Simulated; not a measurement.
# Se8La6, r2SCAN: a self-consistent calculation at fixed positions

Program: an electronic-structure code (development build), plane waves with its own PAW datasets. The cell is disordered. It was generated, and needn't be a real material.

## Input

Lengths are in Å, energies in eV and positions fractional. Keys for the starting density, mixing and convergence are left out.

```yaml
crystal:
  lattice:
    - [6.502768, -1.952005, -0.831586]
    - [-0.18446, 7.663824, 0.596461]
    - [0.778901, 0.907378, 7.669566]
  atoms:
    - { symbol: Se, position: [0.146847, 0.200465, 0.397493] }
    - { symbol: Se, position: [0.884737, 0.661346, 0.524976] }
    - { symbol: Se, position: [0.331819, 0.597087, 0.538488] }
    - { symbol: Se, position: [0.845147, 0.761234, 0.888972] }
    - { symbol: Se, position: [0.547225, 0.845842, 0.737813] }
    - { symbol: Se, position: [0.23107, 0.904841, 0.487262] }
    - { symbol: Se, position: [0.164293, 0.733102, 0.781856] }
    - { symbol: Se, position: [0.661366, 0.595386, 0.169527] }
    - { symbol: La, position: [0.192097, 0.149141, 0.764797] }
    - { symbol: La, position: [0.227395, 0.43737, 0.057637] }
    - { symbol: La, position: [0.740331, 0.357284, 0.844385] }
    - { symbol: La, position: [0.31614, 0.881998, 0.130175] }
    - { symbol: La, position: [0.850593, 0.000258, 0.157618] }
    - { symbol: La, position: [0.60785, 0.240285, 0.423535] }
kpoints:
  mp_grid: { grid: [3, 3, 3], shift: [0.5, 0.0, 0.0] }
magnetization:
  spin_polarized: false
scf:
  occupations: { method: fermi_dirac }
  lower_state_search: "off"
hamiltonian:
  pseudopotentials: { kind: paw }
  xc: r2scan
basis:
  ecutwfc: 500
```

## Result

- Free energy: -81417.9656 eV per cell, -5815.5690 eV per atom (its zero depends on the PAW datasets)
- Energy extrapolated to zero smearing: -81417.7914 eV per cell
- Valence electrons: 194
- k-points at the start of the run: 14
- Spin: not polarised

Electrons near each atom are the smooth valence density's integral over a sphere (radii in Å: Se 1.40, La 1.40). The spheres may overlap, only waves up to 11 Å⁻¹ are summed, and the values aren't ionic charges.

| Atom | Electrons |
|---|---|
| Se 1 | 15.27 |
| Se 2 | 15.10 |
| Se 3 | 14.96 |
| Se 4 | 15.25 |
| Se 5 | 15.05 |
| Se 6 | 15.40 |
| Se 7 | 15.42 |
| Se 8 | 15.16 |
| La 9 | 8.30 |
| La 10 | 8.31 |
| La 11 | 8.23 |
| La 12 | 8.27 |
| La 13 | 8.31 |
| La 14 | 8.20 |

Long-wave Fourier components of the smooth valence density, as its integral over the cell times exp(-iG·r), in electrons:

| h k l | d, Å | Re | Im |
|---|---|---|---|
| 0 0 1 | 7.620 | -17.9 | 16.6 |
| 0 1 0 | 7.172 | -0.15 | 44.8 |
| 1 0 0 | 6.488 | 6.95 | -16.4 |
| 1 -1 0 | 5.793 | 12.0 | -15.5 |
| 0 1 1 | 5.773 | -31.5 | 5.19 |
| 1 -1 -1 | 4.972 | 7.80 | 29.7 |
| 1 0 1 | 4.946 | 3.83 | 30.8 |
| 1 0 -1 | 4.934 | -5.26 | 24.8 |
| 0 1 -1 | 4.804 | 24.7 | 0.27 |
| 1 -1 1 | 4.320 | 9.55 | -13.8 |
| 1 1 0 | 4.203 | -2.64 | -15.7 |
| 1 1 1 | 3.861 | -19.5 | 2.54 |
| 0 0 2 | 3.810 | 7.92 | 5.16 |
| 1 -2 0 | 3.658 | -20.0 | 10.1 |

This state isn't known to be the ground state.
